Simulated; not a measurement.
# Fe, r2SCAN: a self-consistent calculation at fixed positions

Program: an electronic-structure code (development build), plane waves with its own PAW datasets. The cell matches entry 9012708 of the Crystallography Open Database, at 1.035 times its volume per atom.

## Input

Lengths are in Å, energies in eV and positions fractional. Keys for the starting density, mixing and convergence are left out.

```yaml
crystal:
  lattice:
    - [0.0, 1.841982, 1.841982]
    - [1.841982, 0.0, 1.841982]
    - [1.841982, 1.841982, 0.0]
  atoms:
    - { symbol: Fe, position: [0.0, 0.0, 0.0] }
kpoints:
  mp_grid: { grid: [8, 8, 8], shift: [0.0, 0.0, 0.0] }
magnetization:
  spin_polarized: false
scf:
  occupations: { method: fermi_dirac, width: 0.0419 }
  lower_state_search: "off"
hamiltonian:
  pseudopotentials: { kind: paw }
  xc: r2scan
basis:
  ecutwfc: 500
```

## Result

- Free energy: -4484.7275 eV per cell, -4484.7275 eV per atom (its zero depends on the PAW datasets)
- Energy extrapolated to zero smearing: -4484.7208 eV per cell
- Valence electrons: 16
- k-points at the start of the run: 29
- Spin: not polarised

Electrons near each atom are the smooth valence density's integral over a sphere (radii in Å: Fe 1.40). The spheres may overlap, only waves up to 11 Å⁻¹ are summed, and the values aren't ionic charges.

| Atom | Electrons |
|---|---|
| Fe 1 | 15.76 |

Long-wave Fourier components of the smooth valence density, as its integral over the cell times exp(-iG·r), in electrons:

| h k l | d, Å | Re | Im |
|---|---|---|---|
| 0 0 1 | 2.127 | 8.84 | 0.00 |
| 0 1 0 | 2.127 | 8.84 | 0.00 |
| 1 0 0 | 2.127 | 8.84 | 0.00 |
| 1 1 1 | 2.127 | 8.84 | 0.00 |
| 0 1 1 | 1.842 | 7.66 | 0.00 |
| 1 0 1 | 1.842 | 7.66 | 0.00 |
| 1 1 0 | 1.842 | 7.66 | 0.00 |
| 0 1 -1 | 1.302 | 4.70 | 0.00 |
| 1 0 -1 | 1.302 | 4.70 | 0.00 |
| 1 1 2 | 1.302 | 4.70 | 0.00 |
| 1 2 1 | 1.302 | 4.70 | 0.00 |
| 1 -1 0 | 1.302 | 4.70 | 0.00 |
| 2 1 1 | 1.302 | 4.70 | 0.00 |
| 0 1 2 | 1.111 | 3.30 | 0.00 |

This state isn't known to be the ground state.
